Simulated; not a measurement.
# Ca2Ti2Ge2O10, r2SCAN: a self-consistent calculation at fixed positions

Program: an electronic-structure code (development build), plane waves with its own PAW datasets. The cell is a known structure type with other elements put in, then strained and with its atoms displaced. It was generated, and needn't be a real material.

## Input

Lengths are in Å, energies in eV and positions fractional. Keys for the starting density, mixing and convergence are left out.

```yaml
crystal:
  lattice:
    - [3.253416, 4.437266, -0.038126]
    - [3.515298, -4.634091, 0.082327]
    - [2.894634, 0.00383, -6.615854]
  atoms:
    - { symbol: Ca, position: [0.161388, 0.833782, 0.245808] }
    - { symbol: Ca, position: [0.829679, 0.156209, 0.744128] }
    - { symbol: Ti, position: [0.498439, 0.485285, 0.990355] }
    - { symbol: Ti, position: [0.503362, 0.495634, 0.490932] }
    - { symbol: Ge, position: [0.203981, 0.82527, 0.750684] }
    - { symbol: Ge, position: [0.812183, 0.16745, 0.251062] }
    - { symbol: O, position: [0.569196, 0.424883, 0.747434] }
    - { symbol: O, position: [0.434872, 0.578609, 0.250626] }
    - { symbol: O, position: [0.249376, 0.108066, 0.586325] }
    - { symbol: O, position: [0.887603, 0.752356, 0.910888] }
    - { symbol: O, position: [0.759378, 0.881305, 0.411533] }
    - { symbol: O, position: [0.118166, 0.238205, 0.090444] }
    - { symbol: O, position: [0.405288, 0.824386, 0.887618] }
    - { symbol: O, position: [0.182517, 0.611677, 0.609336] }
    - { symbol: O, position: [0.603713, 0.183795, 0.117409] }
    - { symbol: O, position: [0.795246, 0.397222, 0.378363] }
kpoints:
  mp_grid: { grid: [4, 4, 3], shift: [0.5, 0.5, 0.0] }
magnetization:
  spin_polarized: false
scf:
  occupations: { method: fermi_dirac }
  lower_state_search: "off"
hamiltonian:
  pseudopotentials: { kind: paw }
  xc: r2scan
basis:
  ecutwfc: 500
```

## Result

- Free energy: -22961.9349 eV per cell, -1435.1209 eV per atom (its zero depends on the PAW datasets)
- Energy extrapolated to zero smearing: -22961.9349 eV per cell
- Valence electrons: 132
- k-points at the start of the run: 24
- Spin: not polarised

Electrons near each atom are the smooth valence density's integral over a sphere (radii in Å: Ca 1.40, Ti 1.40, Ge 1.40, O 0.95). The spheres may overlap, only waves up to 11 Å⁻¹ are summed, and the values aren't ionic charges.

| Atom | Electrons |
|---|---|
| Ca 1 | 8.42 |
| Ca 2 | 8.39 |
| Ti 3 | 11.37 |
| Ti 4 | 11.60 |
| Ge 5 | 15.62 |
| Ge 6 | 15.62 |
| O 7 | 5.77 |
| O 8 | 5.73 |
| O 9 | 5.82 |
| O 10 | 5.81 |
| O 11 | 5.83 |
| O 12 | 5.87 |
| O 13 | 5.87 |
| O 14 | 5.76 |
| O 15 | 5.85 |
| O 16 | 5.80 |

Long-wave Fourier components of the smooth valence density, as the integral over the cell of the density times exp(-iG·r), in electrons:

| h k l | d, Å | Re | Im |
|---|---|---|---|
| 0 0 1 | 6.633 | -0.33 | -0.53 |
| 0 1 0 | 5.280 | -4.64 | -0.01 |
| 0 1 1 | 4.984 | -12.3 | -0.33 |
| 1 0 0 | 4.976 | -10.0 | 0.38 |
| 1 0 1 | 4.820 | 14.3 | -1.80 |
| 1 -1 0 | 4.529 | -0.92 | -1.80 |
| 1 -1 1 | 3.787 | 13.0 | -1.64 |
| 1 -1 -1 | 3.695 | -13.2 | 1.54 |
| 0 1 -1 | 3.606 | 17.8 | -0.73 |
| 1 0 -1 | 3.467 | -18.5 | 0.45 |
| 1 1 1 | 3.370 | 1.01 | -0.58 |
| 0 1 2 | 3.331 | -36.3 | -2.99 |
| 0 0 2 | 3.317 | -15.8 | 1.21 |
| 1 0 2 | 3.312 | -33.8 | -3.21 |

This state isn't known to be the ground state.
